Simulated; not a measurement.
# As2Ca2Si6, r2SCAN: a self-consistent calculation at fixed positions

Program: an electronic-structure code (development build), plane waves with its own PAW datasets. The cell is a known structure type with other elements put in, at an estimated volume. It was generated, and needn't be a real material.

## Input

Lengths are in Å, energies in eV and positions fractional. Keys for the starting density, mixing and convergence are left out.

```yaml
crystal:
  lattice:
    - [2.829957, 4.90163, 0.0]
    - [-2.829957, 4.90163, 0.0]
    - [0.0, -3.267753, 5.575946]
  atoms:
    - { symbol: As, position: [0.3386, 0.3386, 0.0158] }
    - { symbol: As, position: [0.6614, 0.6614, 0.9842] }
    - { symbol: Ca, position: [0.139, 0.139, 0.417] }
    - { symbol: Ca, position: [0.861, 0.861, 0.583] }
    - { symbol: Si, position: [0.2987, 0.5477, 0.7821] }
    - { symbol: Si, position: [0.9357, 0.2987, 0.7821] }
    - { symbol: Si, position: [0.5477, 0.9357, 0.7821] }
    - { symbol: Si, position: [0.7013, 0.4523, 0.2179] }
    - { symbol: Si, position: [0.0643, 0.7013, 0.2179] }
    - { symbol: Si, position: [0.4523, 0.0643, 0.2179] }
kpoints:
  mp_grid: { grid: [4, 4, 3], shift: [0.5, 0.5, 0.0] }
magnetization:
  spin_polarized: false
scf:
  occupations: { method: fermi_dirac, width: 0.0807 }
  lower_state_search: "off"
hamiltonian:
  pseudopotentials: { kind: paw }
  xc: r2scan
basis:
  ecutwfc: 500
```

## Result

- Free energy: -17188.1187 eV per cell, -1718.8119 eV per atom (its zero depends on the PAW datasets)
- Energy extrapolated to zero smearing: -17188.0850 eV per cell
- Valence electrons: 74
- k-points at the start of the run: 24
- Spin: not polarised

Electrons near each atom are the smooth valence density's integral over a sphere (radii in Å: As 1.40, Ca 1.40, Si 1.40). The spheres may overlap, only waves up to 11 Å⁻¹ are summed, and the values aren't ionic charges.

| Atom | Electrons |
|---|---|
| As 1 | 15.64 |
| As 2 | 15.64 |
| Ca 3 | 9.22 |
| Ca 4 | 9.22 |
| Si 5 | 3.93 |
| Si 6 | 3.93 |
| Si 7 | 3.93 |
| Si 8 | 3.93 |
| Si 9 | 3.93 |
| Si 10 | 3.93 |

Long-wave Fourier components of the smooth valence density, as its integral over the cell times exp(-iG·r), in electrons:

| h k l | d, Å | Re | Im |
|---|---|---|---|
| 0 0 1 | 5.576 | 15.1 | 0.00 |
| 1 1 -1 | 4.704 | -4.89 | 0.00 |
| 0 1 0 | 4.704 | -4.89 | 0.00 |
| 1 0 0 | 4.704 | -4.89 | 0.00 |
| 0 1 -1 | 4.229 | -14.5 | 0.00 |
| 1 0 -1 | 4.229 | -14.5 | 0.00 |
| 1 1 0 | 4.229 | -14.5 | 0.00 |
| 1 1 -2 | 3.181 | -23.4 | 0.00 |
| 0 1 1 | 3.181 | -23.4 | 0.00 |
| 1 0 1 | 3.181 | -23.4 | 0.00 |
| 1 2 -1 | 2.830 | 27.6 | 0.00 |
| 2 1 -1 | 2.830 | 27.6 | 0.00 |
| 1 -1 0 | 2.830 | 27.6 | 0.00 |
| 0 0 2 | 2.788 | 19.6 | 0.00 |

This state isn't known to be the ground state.
